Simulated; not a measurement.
# Re3La, a composed functional: a self-consistent calculation at fixed positions

Program: an electronic-structure code (development build), plane waves with its own PAW datasets. The cell is a known structure type with other elements put in, at an estimated volume. It was generated, and needn't be a real material.

## Input

Lengths are in Å, energies in eV and positions fractional. Keys for the starting density, mixing and convergence are left out.

```yaml
crystal:
  lattice:
    - [4.078145, 0.0, 0.0]
    - [0.0, 4.078145, 0.0]
    - [0.0, 0.0, 4.078145]
  atoms:
    - { symbol: Re, position: [0.0, 0.5, 0.5] }
    - { symbol: Re, position: [0.5, 0.0, 0.5] }
    - { symbol: Re, position: [0.5, 0.5, 0.0] }
    - { symbol: La, position: [0.0, 0.0, 0.0] }
kpoints:
  mp_grid: { grid: [5, 5, 5], shift: [0.0, 0.0, 0.0] }
magnetization:
  spin_polarized: false
scf:
  occupations: { method: tetrahedron }
  lower_state_search: "off"
hamiltonian:
  pseudopotentials: { kind: paw }
  xc: { exchange: { rpbe: 0.88, b88: 0.12 }, correlation: lda }
basis:
  ecutwfc: 420
```

## Result

- Free energy: -39233.8795 eV per cell, -9808.4699 eV per atom (its zero depends on the PAW datasets)
- Valence electrons: 56
- k-points at the start of the run: 10
- Spin: not polarised

Electrons near each atom are the smooth valence density's integral over a sphere (radii in Å: Re 1.40, La 1.40). The spheres may overlap, only waves up to 11 Å⁻¹ are summed, and the values aren't ionic charges.

| Atom | Electrons |
|---|---|
| Re 1 | 13.82 |
| Re 2 | 13.82 |
| Re 3 | 13.82 |
| La 4 | 8.99 |

Long-wave Fourier components of the smooth valence density, as its integral over the cell times exp(-iG·r), in electrons:

| h k l | d, Å | Re | Im |
|---|---|---|---|
| 0 0 1 | 4.078 | -4.38 | 0.00 |
| 0 1 0 | 4.078 | -4.38 | 0.00 |
| 1 0 0 | 4.078 | -4.38 | 0.00 |
| 0 1 1 | 2.884 | -4.09 | 0.00 |
| 0 1 -1 | 2.884 | -4.09 | 0.00 |
| 1 0 1 | 2.884 | -4.09 | 0.00 |
| 1 0 -1 | 2.884 | -4.09 | 0.00 |
| 1 1 0 | 2.884 | -4.09 | 0.00 |
| 1 -1 0 | 2.884 | -4.09 | 0.00 |
| 1 1 1 | 2.354 | 20.5 | 0.00 |
| 1 1 -1 | 2.354 | 20.5 | 0.00 |
| 1 -1 1 | 2.354 | 20.5 | 0.00 |
| 1 -1 -1 | 2.354 | 20.5 | 0.00 |
| 0 0 2 | 2.039 | 15.6 | 0.00 |

This state isn't known to be the ground state.
